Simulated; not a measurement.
# Ba4Bi2Y2O12, a composed functional: a self-consistent calculation at fixed positions

Program: an electronic-structure code (development build), plane waves with its own PAW datasets. The cell is strained, with displaced atoms. It was generated, and needn't be a real material.

## Input

Lengths are in Å, energies in eV and positions fractional. Keys for the starting density, mixing and convergence are left out.

```yaml
crystal:
  lattice:
    - [-4.21864, 0.070539, 4.24561]
    - [4.129573, -0.113406, 4.156543]
    - [-0.183945, 8.437046, -0.042868]
  atoms:
    - { symbol: Ba, position: [0.987539, 0.490635, 0.228594] }
    - { symbol: Ba, position: [0.497863, 0.014218, 0.73801] }
    - { symbol: Ba, position: [0.013976, 0.507033, 0.743382] }
    - { symbol: Ba, position: [0.476351, 0.988605, 0.26267] }
    - { symbol: Bi, position: [0.996932, 0.994494, 0.011554] }
    - { symbol: Bi, position: [0.497602, 0.510415, 0.495311] }
    - { symbol: "Y", position: [0.981572, 0.996178, 0.482409] }
    - { symbol: "Y", position: [0.487059, 0.489968, 0.002286] }
    - { symbol: O, position: [0.257722, 0.750333, 0.482684] }
    - { symbol: O, position: [0.760449, 0.24949, 0.985909] }
    - { symbol: O, position: [0.005477, 0.009321, 0.242162] }
    - { symbol: O, position: [0.505789, 0.487336, 0.750983] }
    - { symbol: O, position: [0.233247, 0.751002, 0.003091] }
    - { symbol: O, position: [0.721095, 0.263335, 0.504017] }
    - { symbol: O, position: [0.996202, 0.024306, 0.748374] }
    - { symbol: O, position: [0.536924, 0.50565, 0.243367] }
    - { symbol: O, position: [0.249952, 0.253315, 0.01415] }
    - { symbol: O, position: [0.74615, 0.749417, 0.510457] }
    - { symbol: O, position: [0.237308, 0.266872, 0.491592] }
    - { symbol: O, position: [0.747558, 0.74692, 0.992847] }
kpoints:
  mp_grid: { grid: [3, 3, 2], shift: [0.0, 0.0, 0.5] }
magnetization:
  spin_polarized: false
scf:
  occupations: { method: fermi_dirac, width: 0.044 }
  lower_state_search: "off"
hamiltonian:
  pseudopotentials: { kind: paw }
  xc: { exchange: b88, correlation: lda }
basis:
  ecutwfc: 420
```

## Result

- Free energy: -63973.5212 eV per cell, -3198.6761 eV per atom (its zero depends on the PAW datasets)
- Energy extrapolated to zero smearing: -63973.5212 eV per cell
- Valence electrons: 164
- k-points at the start of the run: 9
- Spin: not polarised

Electrons near each atom are the smooth valence density's integral over a sphere (radii in Å: Ba 1.40, Bi 1.40, Y 1.40, O 0.95). The spheres may overlap, only waves up to 11 Å⁻¹ are summed, and the values aren't ionic charges.

| Atom | Electrons |
|---|---|
| Ba 1 | 7.43 |
| Ba 2 | 7.40 |
| Ba 3 | 7.39 |
| Ba 4 | 7.42 |
| Bi 5 | 13.39 |
| Bi 6 | 13.38 |
| Y 7 | 9.47 |
| Y 8 | 9.64 |
| O 9 | 5.79 |
| O 10 | 5.75 |
| O 11 | 5.87 |
| O 12 | 5.74 |
| O 13 | 5.79 |
| O 14 | 5.80 |
| O 15 | 5.68 |
| O 16 | 5.78 |
| O 17 | 5.80 |
| O 18 | 5.81 |
| O 19 | 5.74 |
| O 20 | 5.74 |

Long-wave Fourier components of the smooth valence density, as the integral over the cell of the density times exp(-iG·r), in electrons:

| h k l | d, Å | Re | Im |
|---|---|---|---|
| 0 0 1 | 8.431 | 0.08 | -2.65 |
| 1 0 0 | 5.984 | 0.04 | 0.56 |
| 0 1 0 | 5.856 | -1.38 | -0.83 |
| 1 0 1 | 4.935 | 8.24 | -2.19 |
| 0 1 -1 | 4.899 | 4.22 | 0.21 |
| 1 0 -1 | 4.826 | 11.6 | 0.50 |
| 0 1 1 | 4.725 | 7.21 | -2.21 |
| 0 0 2 | 4.215 | 33.8 | -1.39 |
| 1 1 0 | 4.200 | 33.9 | -0.76 |
| 1 -1 0 | 4.170 | 34.1 | -0.18 |
| 1 -1 1 | 3.805 | -0.47 | -3.33 |
| 1 1 -1 | 3.776 | 4.79 | 2.40 |
| 1 1 1 | 3.743 | -3.18 | -0.85 |
| 1 -1 -1 | 3.674 | 1.97 | 0.38 |

This state isn't known to be the ground state.
